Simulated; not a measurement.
# O7Zn2V2, r2SCAN: a self-consistent calculation at fixed positions

Program: an electronic-structure code (development build), plane waves with its own PAW datasets. The cell is strained, with displaced atoms. It was generated, and needn't be a real material.

## Input

Lengths are in Å, energies in eV and positions fractional. Keys for the starting density, mixing and convergence are left out.

```yaml
crystal:
  lattice:
    - [3.49686486, 4.25780032, 0.02625349]
    - [3.50703821, -4.26615703, 0.00619875]
    - [1.57176362, -0.01325814, -4.81557705]
  atoms:
    - { symbol: O, position: [0.40836734, 0.40820718, 0.7964272] }
    - { symbol: O, position: [0.59040465, 0.60276115, 0.2031663] }
    - { symbol: O, position: [0.37202372, 0.05385043, 0.29742766] }
    - { symbol: O, position: [0.93932647, 0.63692193, 0.72059432] }
    - { symbol: O, position: [0.62111449, 0.94738036, 0.70251102] }
    - { symbol: O, position: [0.06091669, 0.35377274, 0.30067666] }
    - { symbol: Zn, position: [0.32049729, 0.69296091, 0.48459028] }
    - { symbol: Zn, position: [0.67468343, 0.30512789, 0.51190719] }
    - { symbol: V, position: [0.22094481, 0.22117248, 0.08574089] }
    - { symbol: V, position: [0.78424355, 0.79969705, 0.88805124] }
    - { symbol: O, position: [0.00774038, 0.00982106, 0.00963732] }
kpoints:
  mp_grid: { grid: [4, 4, 4], shift: [0.0, 0.5, 0.0] }
magnetization:
  spin_polarized: false
scf:
  occupations: { method: fermi_dirac }
  lower_state_search: "off"
hamiltonian:
  pseudopotentials: { kind: paw }
  xc: r2scan
basis:
  ecutwfc: 500
```

## Result

- Free energy: -16470.6338 eV per cell, -1497.3303 eV per atom (its zero depends on the PAW datasets)
- Energy extrapolated to zero smearing: -16470.6338 eV per cell
- Valence electrons: 92
- k-points at the start of the run: 32
- Spin: not polarised

Electrons near each atom are the smooth valence density's integral over a sphere (radii in Å: O 0.95, Zn 1.40, V 1.40). The spheres may overlap, only waves up to 11 Å⁻¹ are summed, and the values aren't ionic charges.

| Atom | Electrons |
|---|---|
| O 1 | 5.83 |
| O 2 | 5.73 |
| O 3 | 5.75 |
| O 4 | 5.80 |
| O 5 | 5.82 |
| O 6 | 5.77 |
| Zn 7 | 11.21 |
| Zn 8 | 11.18 |
| V 9 | 15.50 |
| V 10 | 15.02 |
| O 11 | 5.88 |

Long-wave Fourier components of the smooth valence density, as the integral over the cell of the density times exp(-iG·r), in electrons:

| h k l | d, Å | Re | Im |
|---|---|---|---|
| 0 1 0 | 5.254 | -1.91 | -0.68 |
| 1 0 0 | 5.250 | -6.25 | -0.73 |
| 0 0 1 | 4.823 | -0.50 | 0.89 |
| 1 -1 0 | 4.262 | 14.5 | 1.28 |
| 0 1 1 | 4.084 | -2.98 | -0.48 |
| 1 0 1 | 4.066 | -3.96 | -0.58 |
| 1 1 0 | 3.334 | -6.89 | 0.58 |
| 1 1 1 | 3.246 | -40.7 | -1.08 |
| 1 -1 -1 | 3.201 | 33.2 | -0.15 |
| 1 0 -1 | 3.193 | 28.2 | -0.86 |
| 0 1 -1 | 3.187 | 23.3 | -0.82 |
| 1 -1 1 | 3.186 | 36.1 | 0.84 |
| 0 2 0 | 2.627 | -13.2 | 0.70 |
| 2 0 0 | 2.625 | -9.73 | -0.23 |

This state isn't known to be the ground state.
